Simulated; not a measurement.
# CdRb2Se2O6, r2SCAN: a self-consistent calculation at fixed positions

Program: an electronic-structure code (development build), plane waves with its own PAW datasets. The cell is strained, with displaced atoms. It was generated, and needn't be a real material.

## Input

Lengths are in Å, energies in eV and positions fractional. Keys for the starting density, mixing and convergence are left out.

```yaml
crystal:
  lattice:
    - [5.746278, -0.060349, 0.05312]
    - [-2.925403, 5.07536, 0.015839]
    - [-2.829996, 1.767722, 6.508708]
  atoms:
    - { symbol: Cd, position: [0.009659, 0.005836, 0.000201] }
    - { symbol: Rb, position: [0.804173, 0.191821, 0.416731] }
    - { symbol: Rb, position: [0.198098, 0.812144, 0.587734] }
    - { symbol: Se, position: [0.620572, 0.367866, 0.875965] }
    - { symbol: Se, position: [0.380785, 0.622502, 0.1183] }
    - { symbol: O, position: [0.736496, 0.251859, 0.780703] }
    - { symbol: O, position: [0.741286, 0.704931, 0.770896] }
    - { symbol: O, position: [0.284336, 0.254915, 0.772361] }
    - { symbol: O, position: [0.253163, 0.74289, 0.246763] }
    - { symbol: O, position: [0.71711, 0.75422, 0.220433] }
    - { symbol: O, position: [0.263525, 0.294394, 0.227019] }
kpoints:
  mp_grid: { grid: [4, 4, 3], shift: [0.0, 0.0, 0.0] }
magnetization:
  spin_polarized: false
scf:
  occupations: { method: fermi_dirac }
  lower_state_search: "off"
hamiltonian:
  pseudopotentials: { kind: paw }
  xc: r2scan
basis:
  ecutwfc: 500
```

## Result

- Free energy: -29191.1466 eV per cell, -2653.7406 eV per atom (its zero depends on the PAW datasets)
- Energy extrapolated to zero smearing: -29191.1466 eV per cell
- Valence electrons: 106
- k-points at the start of the run: 26
- Spin: not polarised

Electrons near each atom are the smooth valence density's integral over a sphere (radii in Å: Cd 1.40, Rb 1.40, Se 1.40, O 0.95). The spheres may overlap, only waves up to 11 Å⁻¹ are summed, and the values aren't ionic charges.

| Atom | Electrons |
|---|---|
| Cd 1 | 18.59 |
| Rb 2 | 7.46 |
| Rb 3 | 7.47 |
| Se 4 | 17.57 |
| Se 5 | 16.88 |
| O 6 | 5.88 |
| O 7 | 5.81 |
| O 8 | 5.84 |
| O 9 | 5.63 |
| O 10 | 5.81 |
| O 11 | 5.85 |

Long-wave Fourier components of the smooth valence density, as its integral over the cell times exp(-iG·r), in electrons:

| h k l | d, Å | Re | Im |
|---|---|---|---|
| 0 0 1 | 6.520 | 30.7 | 0.45 |
| 1 -1 -1 | 4.869 | -0.42 | 0.30 |
| 0 1 0 | 4.864 | -0.33 | -1.19 |
| 1 0 0 | 4.824 | -2.04 | -0.96 |
| 0 1 1 | 4.514 | 17.0 | -1.29 |
| 1 -1 0 | 4.493 | 17.7 | -0.57 |
| 1 0 -1 | 4.371 | 15.8 | 0.34 |
| 1 0 1 | 3.521 | -16.8 | -0.47 |
| 1 -1 -2 | 3.495 | -16.3 | 3.62 |
| 0 1 -1 | 3.481 | -17.1 | -1.37 |
| 0 0 2 | 3.260 | -7.34 | 0.93 |
| 0 1 2 | 3.117 | 42.2 | -0.25 |
| 1 -1 1 | 3.102 | 43.4 | -0.54 |
| 1 0 -2 | 3.032 | 39.7 | -0.69 |

This state isn't known to be the ground state.
